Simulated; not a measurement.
# Sm2HO2, PBE: a self-consistent calculation at fixed positions

Program: an electronic-structure code (development build), plane waves with its own PAW datasets. The cell is a known structure type with other elements put in, then strained and with its atoms displaced. It was generated, and needn't be a real material.

## Input

Lengths are in Å, energies in eV and positions fractional. Keys for the starting density, mixing and convergence are left out.

```yaml
crystal:
  lattice:
    - [0.04738, 3.629645, -0.005029]
    - [3.68454, 0.04738, -0.106841]
    - [2.047859, 1.847075, -6.316206]
  atoms:
    - { symbol: Sm, position: [0.349808, 0.30697, 0.315265] }
    - { symbol: Sm, position: [0.645154, 0.627093, 0.686118] }
    - { symbol: H, position: [0.047496, 0.062833, 0.947635] }
    - { symbol: O, position: [0.247082, 0.724984, 0.496572] }
    - { symbol: O, position: [0.811057, 0.254974, 0.468613] }
kpoints:
  mp_grid: { grid: [5, 5, 3], shift: [0.5, 0.0, 0.0] }
magnetization:
  spin_polarized: true
scf:
  occupations: { method: fermi_dirac }
hamiltonian:
  pseudopotentials: { kind: paw }
  xc: pbe
basis:
  ecutwfc: 420
```

## Result

- Free energy: -17644.1541 eV per cell, -3528.8308 eV per atom (its zero depends on the PAW datasets)
- Energy extrapolated to zero smearing: -17643.9582 eV per cell
- Valence electrons: 45
- k-points at the start of the run: 38
- Spin: collinear
- Total spin moment of the cell: about 11.0 μB

Electrons near each atom are the smooth valence density's integral over a sphere (radii in Å: Sm 1.40, H 0.66, O 0.95). The spheres may overlap, only waves up to 11 Å⁻¹ are summed, and the values aren't ionic charges. The spin moments are the program's own, from other spheres that don't overlap.

| Atom | Electrons | Spin moment, μB |
|---|---|---|
| Sm 1 | 14.41 | 4.89 |
| Sm 2 | 14.04 | 5.18 |
| H 3 | 0.56 | -0.01 |
| O 4 | 5.86 | -0.07 |
| O 5 | 5.88 | -0.08 |

Long-wave Fourier components of the smooth valence density, as its integral over the cell times exp(-iG·r), in electrons:

| h k l | d, Å | Re | Im |
|---|---|---|---|
| 0 0 1 | 6.252 | -21.1 | -0.88 |
| 0 1 1 | 3.586 | -10.3 | -2.38 |
| 1 0 1 | 3.486 | -10.2 | 0.01 |
| 1 0 0 | 3.483 | -9.19 | -0.80 |
| 0 1 0 | 3.475 | -10.6 | -2.60 |
| 0 0 2 | 3.126 | -3.01 | 2.61 |
| 0 1 2 | 2.841 | 17.5 | 3.64 |
| 1 0 2 | 2.739 | 16.8 | 0.36 |
| 1 0 -1 | 2.735 | 13.8 | 0.58 |
| 0 1 -1 | 2.682 | 17.2 | 2.69 |
| 1 1 1 | 2.618 | 7.36 | 3.12 |
| 1 -1 0 | 2.551 | 7.28 | -0.79 |
| 1 1 2 | 2.452 | 2.37 | -0.53 |
| 1 -1 -1 | 2.395 | 3.33 | -1.96 |

This state isn't known to be the ground state. An open f shell has many self-consistent states, and a run often ends in a higher one.
